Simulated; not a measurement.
# Au2Br6Cs2, a composed functional: a self-consistent calculation at fixed positions

Program: an electronic-structure code (development build), plane waves with its own PAW datasets. The cell is strained, with displaced atoms. It was generated, and needn't be a real material.

## Input

Lengths are in Å, energies in eV and positions fractional. Keys for the starting density, mixing and convergence are left out.

```yaml
crystal:
  lattice:
    - [0.017647, 7.946131, -0.003767]
    - [7.940168, 0.017647, 0.003819]
    - [3.976125, 3.984634, -5.803543]
  atoms:
    - { symbol: Au, position: [0.993488, 0.990105, 0.99923] }
    - { symbol: Au, position: [0.494549, 0.493142, 0.009396] }
    - { symbol: Br, position: [0.21759, 0.218712, 0.005984] }
    - { symbol: Br, position: [0.22259, 0.780219, 0.99346] }
    - { symbol: Br, position: [0.775194, 0.784801, 0.001376] }
    - { symbol: Br, position: [0.781881, 0.21953, 0.993565] }
    - { symbol: Br, position: [0.707573, 0.711922, 0.587428] }
    - { symbol: Br, position: [0.292513, 0.289257, 0.421801] }
    - { symbol: Cs, position: [0.747786, 0.250859, 0.503957] }
    - { symbol: Cs, position: [0.252747, 0.746914, 0.50248] }
kpoints:
  mp_grid: { grid: [3, 3, 3], shift: [0.5, 0.0, 0.5] }
magnetization:
  spin_polarized: false
scf:
  occupations: { method: gaussian, width: 0.0802 }
  lower_state_search: "off"
hamiltonian:
  pseudopotentials: { kind: paw }
  xc: { exchange: { rpbe: 0.27, rpw86: 0.73 }, correlation: lyp }
basis:
  ecutwfc: 420
```

## Result

- Free energy: -54681.0146 eV per cell, -5468.1015 eV per atom (its zero depends on the PAW datasets)
- Energy extrapolated to zero smearing: -54681.0146 eV per cell
- Valence electrons: 98
- k-points at the start of the run: 14
- Spin: not polarised

Electrons near each atom are the smooth valence density's integral over a sphere (radii in Å: Au 1.40, Br 1.40, Cs 1.40). The spheres may overlap, only waves up to 11 Å⁻¹ are summed, and the values aren't ionic charges.

| Atom | Electrons |
|---|---|
| Au 1 | 17.90 |
| Au 2 | 17.81 |
| Br 3 | 6.03 |
| Br 4 | 6.08 |
| Br 5 | 6.13 |
| Br 6 | 6.07 |
| Br 7 | 6.10 |
| Br 8 | 6.13 |
| Cs 9 | 6.64 |
| Cs 10 | 6.64 |

Long-wave Fourier components of the smooth valence density, as its integral over the cell times exp(-iG·r), in electrons:

| h k l | d, Å | Re | Im |
|---|---|---|---|
| 1 0 1 | 6.560 | 1.22 | 1.30 |
| 0 1 0 | 6.556 | 1.54 | 0.28 |
| 1 0 0 | 6.554 | 0.88 | 0.11 |
| 0 1 1 | 6.551 | 1.35 | 1.48 |
| 0 0 1 | 5.804 | 32.6 | -0.16 |
| 1 1 1 | 5.629 | 31.6 | 2.28 |
| 1 -1 0 | 5.604 | 31.7 | 0.17 |
| 1 1 0 | 4.041 | 30.8 | 2.45 |
| 1 1 2 | 4.041 | 30.8 | 2.01 |
| 1 -1 1 | 4.034 | 30.7 | -1.41 |
| 1 -1 -1 | 4.029 | 30.9 | 1.14 |
| 2 0 1 | 3.973 | 30.0 | 0.60 |
| 0 2 1 | 3.970 | 30.1 | 1.85 |
| 1 0 2 | 3.480 | 7.40 | 1.53 |

This state isn't known to be the ground state.
